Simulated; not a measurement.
# Cu5Gd, PBE: a self-consistent calculation at fixed positions

Program: an electronic-structure code (development build), plane waves with its own PAW datasets. The cell matches entry 2311047 of the Crystallography Open Database, at 0.969 times its volume per atom.

## Input

Lengths are in Å, energies in eV and positions fractional. Keys for the starting density, mixing and convergence are left out.

```yaml
crystal:
  lattice:
    - [4.96498659, 0.0, 0.0]
    - [-2.48249329, 4.29980899, 0.0]
    - [0.0, 0.0, 4.07350534]
  atoms:
    - { symbol: Cu, position: [0.3333, 0.6667, 0.0] }
    - { symbol: Cu, position: [0.6666, 0.3333, 0.0] }
    - { symbol: Gd, position: [0.0, 0.0, 0.0] }
    - { symbol: Cu, position: [0.5, 0.0, 0.5] }
    - { symbol: Cu, position: [0.5, 0.5, 0.5] }
    - { symbol: Cu, position: [0.0, 0.5, 0.5] }
kpoints:
  mp_grid: { grid: [4, 4, 5], shift: [0.0, 0.0, 0.0] }
magnetization:
  spin_polarized: true
scf:
  occupations: { method: fermi_dirac }
hamiltonian:
  pseudopotentials: { kind: paw }
  xc: pbe
basis:
  ecutwfc: 420
```

## Result

- Free energy: -42459.1161 eV per cell, -7076.5194 eV per atom (its zero depends on the PAW datasets)
- Energy extrapolated to zero smearing: -42459.0439 eV per cell
- Valence electrons: 113
- k-points at the start of the run: 21
- Spin: collinear
- Total spin moment of the cell: about 7.5 μB

Electrons near each atom are the smooth valence density's integral over a sphere (radii in Å: Cu 1.40, Gd 1.40). The spheres may overlap, only waves up to 11 Å⁻¹ are summed, and the values aren't ionic charges. The spin moments are the program's own, from other spheres that don't overlap.

| Atom | Electrons | Spin moment, μB |
|---|---|---|
| Cu 1 | 18.82 | 0.03 |
| Cu 2 | 18.82 | 0.03 |
| Gd 3 | 15.72 | 6.99 |
| Cu 4 | 18.93 | 0.04 |
| Cu 5 | 18.92 | 0.04 |
| Cu 6 | 18.92 | 0.04 |

Long-wave Fourier components of the smooth valence density, as its integral over the cell times exp(-iG·r), in electrons:

| h k l | d, Å | Re | Im |
|---|---|---|---|
| 0 1 0 | 4.300 | -19.8 | 0.00 |
| 1 0 0 | 4.300 | -19.8 | -0.01 |
| 1 -1 0 | 4.300 | -19.8 | -0.01 |
| 0 0 1 | 4.074 | -3.32 | 0.00 |
| 0 1 1 | 2.957 | 10.3 | 0.00 |
| 0 1 -1 | 2.957 | 10.3 | 0.00 |
| 1 0 1 | 2.957 | 10.3 | 0.00 |
| 1 0 -1 | 2.957 | 10.3 | 0.00 |
| 1 -1 1 | 2.957 | 10.3 | 0.00 |
| 1 -1 -1 | 2.957 | 10.3 | 0.00 |
| 1 -2 0 | 2.482 | 21.8 | 0.01 |
| 1 1 0 | 2.482 | 21.8 | 0.01 |
| 2 -1 0 | 2.482 | 21.8 | 0.02 |
| 0 2 0 | 2.150 | 31.2 | 0.00 |

This state isn't known to be the ground state.
